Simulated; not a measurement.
# La2Fe2O6, PBE: a self-consistent calculation at fixed positions

Program: an electronic-structure code (development build), plane waves with its own PAW datasets. The cell is strained, with displaced atoms. It was generated, and needn't be a real material.

## Input

Lengths are in Å, energies in eV and positions fractional. Keys for the starting density, mixing and convergence are left out.

```yaml
crystal:
  lattice:
    - [2.824208, 1.78153, 4.615448]
    - [-2.937599, 1.806485, 4.676526]
    - [-0.035084, -3.166554, 4.495838]
  atoms:
    - { symbol: La, position: [0.23839, 0.253059, 0.246291] }
    - { symbol: La, position: [0.760759, 0.73782, 0.76048] }
    - { symbol: Fe, position: [0.00377, 0.999753, 0.004136] }
    - { symbol: Fe, position: [0.500322, 0.499498, 0.519666] }
    - { symbol: O, position: [0.304884, 0.195664, 0.756727] }
    - { symbol: O, position: [0.763182, 0.306425, 0.190154] }
    - { symbol: O, position: [0.191516, 0.731435, 0.320558] }
    - { symbol: O, position: [0.695894, 0.825945, 0.236632] }
    - { symbol: O, position: [0.253792, 0.70731, 0.801731] }
    - { symbol: O, position: [0.786424, 0.251754, 0.702204] }
kpoints:
  mp_grid: { grid: [4, 4, 4], shift: [0.5, 0.5, 0.5] }
magnetization:
  spin_polarized: false
scf:
  occupations: { method: fermi_dirac }
  lower_state_search: "off"
hamiltonian:
  pseudopotentials: { kind: paw }
  xc: pbe
basis:
  ecutwfc: 420
```

## Result

- Free energy: -24872.2304 eV per cell, -2487.2230 eV per atom (its zero depends on the PAW datasets)
- Energy extrapolated to zero smearing: -24872.0287 eV per cell
- Valence electrons: 90
- k-points at the start of the run: 32
- Spin: not polarised

Electrons near each atom are the smooth valence density's integral over a sphere (radii in Å: La 1.40, Fe 1.40, O 0.95). The spheres may overlap, only waves up to 11 Å⁻¹ are summed, and the values aren't ionic charges.

| Atom | Electrons |
|---|---|
| La 1 | 8.06 |
| La 2 | 8.08 |
| Fe 3 | 15.97 |
| Fe 4 | 16.01 |
| O 5 | 5.59 |
| O 6 | 5.60 |
| O 7 | 5.61 |
| O 8 | 5.59 |
| O 9 | 5.62 |
| O 10 | 5.63 |

Long-wave Fourier components of the smooth valence density, as its integral over the cell times exp(-iG·r), in electrons:

| h k l | d, Å | Re | Im |
|---|---|---|---|
| 0 1 0 | 4.772 | -0.36 | -0.22 |
| 1 0 0 | 4.688 | 0.81 | -0.07 |
| 1 1 1 | 4.589 | -0.79 | 0.94 |
| 0 0 1 | 4.574 | 1.18 | 1.67 |
| 1 1 0 | 4.141 | 22.9 | 0.32 |
| 0 1 1 | 4.003 | 23.1 | -2.42 |
| 1 0 1 | 3.953 | 22.9 | -2.11 |
| 1 2 1 | 2.901 | 22.0 | 1.27 |
| 1 -1 0 | 2.880 | 18.9 | -0.16 |
| 0 1 -1 | 2.875 | 20.6 | 1.30 |
| 1 0 -1 | 2.856 | 19.5 | 3.34 |
| 2 1 1 | 2.845 | 21.2 | -3.73 |
| 1 1 2 | 2.749 | 20.6 | -3.22 |
| 1 2 0 | 2.509 | -11.4 | 0.37 |

This state isn't known to be the ground state.
